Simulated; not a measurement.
# N5P3, PBE: a self-consistent calculation at fixed positions

Program: an electronic-structure code (development build), plane waves with its own PAW datasets. The cell is strained, with displaced atoms. It was generated, and needn't be a real material.

## Input

Lengths are in Å, energies in eV and positions fractional. Keys for the starting density, mixing and convergence are left out.

```yaml
crystal:
  lattice:
    - [-0.085912, 2.639637, -0.068694]
    - [-0.186478, -0.115676, 4.45642]
    - [6.417263, 1.166057, -2.535307]
  atoms:
    - { symbol: "N", position: [0.116315, 0.983318, 0.791407] }
    - { symbol: "N", position: [0.918821, 0.182394, 0.195163] }
    - { symbol: "N", position: [0.496033, 0.497934, 0.98585] }
    - { symbol: P, position: [0.68516, 0.782381, 0.62699] }
    - { symbol: P, position: [0.330106, 0.15875, 0.36882] }
    - { symbol: P, position: [0.991071, 0.316982, 0.996922] }
    - { symbol: "N", position: [0.766978, 0.939312, 0.446046] }
    - { symbol: "N", position: [0.258388, 0.487444, 0.53518] }
kpoints:
  mp_grid: { grid: [7, 5, 3], shift: [0.0, 0.5, 0.0] }
magnetization:
  spin_polarized: false
scf:
  occupations: { method: fermi_dirac, width: 0.0612 }
  lower_state_search: "off"
hamiltonian:
  pseudopotentials: { kind: paw }
  xc: pbe
basis:
  ecutwfc: 420
```

## Result

- Free energy: -4186.3353 eV per cell, -523.2919 eV per atom (its zero depends on the PAW datasets)
- Energy extrapolated to zero smearing: -4186.3353 eV per cell
- Valence electrons: 40
- k-points at the start of the run: 53
- Spin: not polarised

Electrons near each atom are the smooth valence density's integral over a sphere (radii in Å: N 1.02, P 1.39). The spheres may overlap, only waves up to 11 Å⁻¹ are summed, and the values aren't ionic charges.

| Atom | Electrons |
|---|---|
| N 1 | 5.51 |
| N 2 | 5.27 |
| N 3 | 5.45 |
| P 4 | 7.35 |
| P 5 | 7.48 |
| P 6 | 8.16 |
| N 7 | 5.28 |
| N 8 | 5.65 |

Long-wave Fourier components of the smooth valence density, as its integral over the cell times exp(-iG·r), in electrons:

| h k l | d, Å | Re | Im |
|---|---|---|---|
| 0 0 1 | 6.339 | -2.88 | -0.02 |
| 0 1 -1 | 4.309 | 2.29 | -4.26 |
| 0 1 0 | 4.080 | 2.17 | -4.17 |
| 0 1 -2 | 3.203 | -9.41 | -2.97 |
| 0 0 2 | 3.169 | 5.32 | 0.94 |
| 0 1 1 | 2.936 | -7.70 | -3.87 |
| 1 0 0 | 2.614 | 2.20 | -0.62 |
| 1 0 1 | 2.543 | 3.67 | -0.51 |
| 1 -1 1 | 2.322 | 4.44 | -1.68 |
| 1 0 -1 | 2.307 | -3.83 | 0.59 |
| 0 1 -3 | 2.289 | -6.05 | 6.76 |
| 0 2 -1 | 2.220 | 0.99 | -5.61 |
| 1 1 0 | 2.210 | 4.49 | 1.49 |
| 1 -1 0 | 2.191 | 6.17 | 5.75 |

This state isn't known to be the ground state.
